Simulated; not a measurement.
# CaF2, r2SCAN: a self-consistent calculation at fixed positions

Program: an electronic-structure code (development build), plane waves with its own PAW datasets. The cell is strained, with displaced atoms. It was generated, and needn't be a real material.

## Input

Lengths are in Å, energies in eV and positions fractional. Keys for the starting density, mixing and convergence are left out.

```yaml
crystal:
  lattice:
    - [0.015921, 2.806066, 2.859644]
    - [2.738558, 0.022452, 2.853113]
    - [2.723964, 2.784941, 0.037046]
  atoms:
    - { symbol: Ca, position: [0.967607, 0.019638, 0.021119] }
    - { symbol: F, position: [0.249784, 0.216668, 0.2104] }
    - { symbol: F, position: [0.774673, 0.706613, 0.748615] }
kpoints:
  mp_grid: { grid: [6, 6, 6], shift: [0.0, 0.0, 0.0] }
magnetization:
  spin_polarized: false
scf:
  occupations: { method: fermi_dirac }
  lower_state_search: "off"
hamiltonian:
  pseudopotentials: { kind: paw }
  xc: r2scan
basis:
  ecutwfc: 500
```

## Result

- Free energy: -3447.8560 eV per cell, -1149.2853 eV per atom (its zero depends on the PAW datasets)
- Energy extrapolated to zero smearing: -3447.8560 eV per cell
- Valence electrons: 24
- k-points at the start of the run: 112
- Spin: not polarised

Electrons near each atom are the smooth valence density's integral over a sphere (radii in Å: Ca 1.40, F 0.96). The spheres may overlap, only waves up to 11 Å⁻¹ are summed, and the values aren't ionic charges.

| Atom | Electrons |
|---|---|
| Ca 1 | 8.50 |
| F 2 | 6.76 |
| F 3 | 6.76 |

Long-wave Fourier components of the smooth valence density, as its integral over the cell times exp(-iG·r), in electrons:

| h k l | d, Å | Re | Im |
|---|---|---|---|
| 1 1 1 | 3.239 | 4.13 | -0.85 |
| 1 0 0 | 3.215 | 6.74 | 1.13 |
| 0 1 0 | 3.206 | 5.54 | -0.80 |
| 0 0 1 | 3.183 | 7.23 | -0.60 |
| 1 1 0 | 2.837 | -5.32 | -1.34 |
| 1 0 1 | 2.784 | -5.20 | -0.17 |
| 0 1 1 | 2.723 | -4.76 | -5.14 |
| 2 1 1 | 2.003 | 11.2 | 2.22 |
| 1 2 1 | 1.976 | 10.2 | 3.39 |
| 0 1 -1 | 1.972 | 11.3 | 0.91 |
| 1 0 -1 | 1.954 | 10.9 | -0.45 |
| 1 1 2 | 1.947 | 10.2 | 2.43 |
| 1 -1 0 | 1.946 | 10.6 | -1.32 |
| 2 2 1 | 1.714 | 3.97 | 0.71 |

This state isn't known to be the ground state.
